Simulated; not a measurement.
# COH2, LDA: a self-consistent calculation at fixed positions

Program: an electronic-structure code (development build), plane waves with its own PAW datasets. The system is an isolated atom, molecule or cluster in a periodic box.

## Input

Lengths are in Å, energies in eV and positions fractional. Keys for the starting density, mixing and convergence are left out.

```yaml
crystal:
  lattice:
    - [9.029465, 0.0, 0.0]
    - [0.0, 8.26145, 0.0]
    - [0.0, 0.0, 9.041224]
  atoms:
    - { symbol: C, position: [0.500152449, 0.497907957, 0.471034814] }
    - { symbol: O, position: [0.508295813, 0.560110193, 0.598049173] }
    - { symbol: H, position: [0.597525741, 0.495838963, 0.401950827] }
    - { symbol: H, position: [0.402474259, 0.439889807, 0.437747861] }
kpoints:
  mp_grid: { grid: [1, 1, 1], shift: [0.0, 0.0, 0.0] }
magnetization:
  spin_polarized: false
scf:
  occupations: { method: fermi_dirac, width: 0.0106 }
  lower_state_search: "off"
hamiltonian:
  pseudopotentials: { kind: paw }
  xc: lda
basis:
  ecutwfc: 420
```

## Result

- Free energy: -827.2379 eV per cell, -206.8095 eV per atom (its zero depends on the PAW datasets)
- Energy extrapolated to zero smearing: -827.2379 eV per cell
- Valence electrons: 12
- k-points at the start of the run: 1
- Spin: not polarised

Electrons near each atom are the smooth valence density's integral over a sphere (radii in Å: C 1.06, O 0.95, H 0.66). The spheres may overlap, only waves up to 11 Å⁻¹ are summed, and the values aren't ionic charges.

| Atom | Electrons |
|---|---|
| C 1 | 4.89 |
| O 2 | 5.80 |
| H 3 | 0.88 |
| H 4 | 0.92 |

Long-wave Fourier components of the smooth valence density, as its integral over the cell times exp(-iG·r), in electrons:

| h k l | d, Å | Re | Im |
|---|---|---|---|
| 0 0 1 | 9.041 | -9.99 | 2.03 |
| 1 0 0 | 9.030 | -11.1 | 0.32 |
| 0 1 0 | 8.261 | -10.8 | 1.84 |
| 1 0 1 | 6.389 | 9.16 | -2.28 |
| 1 0 -1 | 6.389 | 9.31 | 1.87 |
| 0 1 1 | 6.099 | 7.64 | -3.11 |
| 0 1 -1 | 6.099 | 10.4 | 0.33 |
| 1 1 0 | 6.095 | 9.72 | -2.12 |
| 1 -1 0 | 6.095 | 10.3 | 1.50 |
| 1 1 1 | 5.054 | -6.76 | 3.34 |
| 1 1 -1 | 5.054 | -9.48 | -0.18 |
| 1 -1 1 | 5.054 | -9.87 | 0.61 |
| 1 -1 -1 | 5.054 | -7.34 | -2.96 |
| 0 0 2 | 4.521 | 5.32 | -2.71 |

This state isn't known to be the ground state.
